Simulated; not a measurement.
# B4Ce2C4, a composed functional: a self-consistent calculation at fixed positions

Program: an electronic-structure code (development build), plane waves with its own PAW datasets. The cell is a known structure type with other elements put in, at an estimated volume. It was generated, and needn't be a real material.

## Input

Lengths are in Å, energies in eV and positions fractional. Keys for the starting density, mixing and convergence are left out.

```yaml
crystal:
  lattice:
    - [5.63203881, 0.0, 0.0]
    - [0.0, 5.63203881, 0.0]
    - [0.0, 0.0, 3.67359316]
  atoms:
    - { symbol: B, position: [0.3626, 0.8626, 0.5] }
    - { symbol: B, position: [0.1374, 0.3626, 0.5] }
    - { symbol: B, position: [0.6374, 0.1374, 0.5] }
    - { symbol: B, position: [0.8626, 0.6374, 0.5] }
    - { symbol: Ce, position: [0.0, 0.0, 0.0] }
    - { symbol: Ce, position: [0.5, 0.5, 0.0] }
    - { symbol: C, position: [0.1611, 0.6611, 0.5] }
    - { symbol: C, position: [0.3389, 0.1611, 0.5] }
    - { symbol: C, position: [0.8389, 0.3389, 0.5] }
    - { symbol: C, position: [0.6611, 0.8389, 0.5] }
kpoints:
  mp_grid: { grid: [3, 3, 5], shift: [0.0, 0.0, 0.5] }
magnetization:
  spin_polarized: false
scf:
  occupations: { method: fermi_dirac }
  lower_state_search: "off"
hamiltonian:
  pseudopotentials: { kind: paw }
  xc:
    exchange: { pbe: { weight: 1.0, kappa: 0.451, mu: 0.2134 } }
    correlation: lyp
basis:
  ecutwfc: 420
```

## Result

- Free energy: -14717.7287 eV per cell, -1471.7729 eV per atom (its zero depends on the PAW datasets)
- Energy extrapolated to zero smearing: -14717.5383 eV per cell
- Valence electrons: 52
- k-points at the start of the run: 9
- Spin: not polarised

Electrons near each atom are the smooth valence density's integral over a sphere (radii in Å: B 1.15, Ce 1.40, C 1.06). The spheres may overlap, only waves up to 11 Å⁻¹ are summed, and the values aren't ionic charges.

| Atom | Electrons |
|---|---|
| B 1 | 3.41 |
| B 2 | 3.41 |
| B 3 | 3.41 |
| B 4 | 3.41 |
| Ce 5 | 9.39 |
| Ce 6 | 9.39 |
| C 7 | 4.09 |
| C 8 | 4.09 |
| C 9 | 4.09 |
| C 10 | 4.09 |

Long-wave Fourier components of the smooth valence density, as its integral over the cell times exp(-iG·r), in electrons:

| h k l | d, Å | Re | Im |
|---|---|---|---|
| 1 1 0 | 3.982 | 6.83 | 0.00 |
| 1 -1 0 | 3.982 | 6.83 | 0.00 |
| 0 0 1 | 3.674 | -6.14 | 0.00 |
| 0 2 0 | 2.816 | 3.23 | 0.00 |
| 2 0 0 | 2.816 | 3.23 | 0.00 |
| 1 1 1 | 2.700 | 11.8 | 0.00 |
| 1 1 -1 | 2.700 | 11.8 | 0.00 |
| 1 -1 1 | 2.700 | 11.8 | 0.00 |
| 1 -1 -1 | 2.700 | 11.8 | 0.00 |
| 1 2 0 | 2.519 | -2.97 | 0.00 |
| 1 -2 0 | 2.519 | 2.97 | 0.00 |
| 2 1 0 | 2.519 | 2.97 | 0.00 |
| 2 -1 0 | 2.519 | -2.97 | 0.00 |
| 0 2 1 | 2.235 | 8.01 | 0.00 |

This state isn't known to be the ground state.
